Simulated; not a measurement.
# Rb3Cl9Sb2, r2SCAN: a self-consistent calculation at fixed positions

Program: an electronic-structure code (development build), plane waves with its own PAW datasets. The cell is a slab in vacuum. It was generated, and needn't be a real material.

## Input

Lengths are in Å, energies in eV and positions fractional. Keys for the starting density, mixing and convergence are left out.

```yaml
crystal:
  lattice:
    - [9.388232, 0.0, 0.0]
    - [0.08912, -7.674559, 0.0]
    - [0.0, 0.0, 23.0223613]
  atoms:
    - { symbol: Rb, position: [0.307798, 0.755436, 0.6234141] }
    - { symbol: Rb, position: [0.667978, 0.776031, 0.4317844] }
    - { symbol: Cl, position: [0.294414, 0.289495, 0.63079374] }
    - { symbol: Cl, position: [0.318242, 0.540969, 0.47070754] }
    - { symbol: Cl, position: [0.307528, 0.99599, 0.48388399] }
    - { symbol: Cl, position: [0.648404, 0.51112, 0.58668869] }
    - { symbol: Cl, position: [0.661798, 0.987524, 0.57237534] }
    - { symbol: Cl, position: [0.67092, 0.309326, 0.42505149] }
    - { symbol: Cl, position: [0.996527, 0.558979, 0.36920626] }
    - { symbol: Cl, position: [0.988051, 0.744462, 0.52606757] }
    - { symbol: Cl, position: [0.995691, 0.045799, 0.3884296] }
    - { symbol: Rb, position: [0.975941, 0.273634, 0.52664257] }
    - { symbol: Sb, position: [0.785708, 0.759255, 0.62250857] }
    - { symbol: Sb, position: [0.185017, 0.785501, 0.42931101] }
kpoints:
  mp_grid: { grid: [2, 3, 1], shift: [0.0, 0.5, 0.0] }
magnetization:
  spin_polarized: false
scf:
  occupations: { method: fermi_dirac }
  lower_state_search: "off"
hamiltonian:
  pseudopotentials: { kind: paw }
  xc: r2scan
efield:
  axis: 3
  dipole_correction: true
basis:
  ecutwfc: 500
```

## Result

- Free energy: -32599.5258 eV per cell, -2328.5376 eV per atom (its zero depends on the PAW datasets)
- Energy extrapolated to zero smearing: -32599.3780 eV per cell
- Valence electrons: 120
- k-points at the start of the run: 4
- Spin: not polarised

Electrons near each atom are the smooth valence density's integral over a sphere (radii in Å: Rb 1.40, Cl 1.28, Sb 1.40). The spheres may overlap, only waves up to 11 Å⁻¹ are summed, and the values aren't ionic charges.

| Atom | Electrons |
|---|---|
| Rb 1 | 7.42 |
| Rb 2 | 7.42 |
| Cl 3 | 6.15 |
| Cl 4 | 6.19 |
| Cl 5 | 6.24 |
| Cl 6 | 6.14 |
| Cl 7 | 6.18 |
| Cl 8 | 6.07 |
| Cl 9 | 6.08 |
| Cl 10 | 6.14 |
| Cl 11 | 6.10 |
| Rb 12 | 7.42 |
| Sb 13 | 12.89 |
| Sb 14 | 12.80 |

Long-wave Fourier components of the smooth valence density, as its integral over the cell times exp(-iG·r), in electrons:

| h k l | d, Å | Re | Im |
|---|---|---|---|
| 0 0 1 | 23.022 | -101 | 5.89 |
| 0 0 2 | 11.511 | 53.4 | -5.39 |
| 1 0 0 | 9.388 | 12.1 | 0.31 |
| 1 0 1 | 8.693 | -15.8 | -9.57 |
| 1 0 -1 | 8.693 | -3.68 | 10.8 |
| 0 1 0 | 7.675 | 0.07 | 30.6 |
| 0 0 3 | 7.674 | -3.42 | -2.70 |
| 0 1 1 | 7.281 | -4.27 | -25.9 |
| 0 1 -1 | 7.281 | 2.22 | -23.9 |
| 1 0 2 | 7.275 | 15.9 | 9.88 |
| 1 0 -2 | 7.275 | -7.10 | -16.4 |
| 0 1 2 | 6.386 | 5.79 | 12.9 |
| 0 1 -2 | 6.386 | 0.06 | 8.93 |
| 1 1 0 | 5.976 | 1.68 | 2.98 |

This state isn't known to be the ground state.
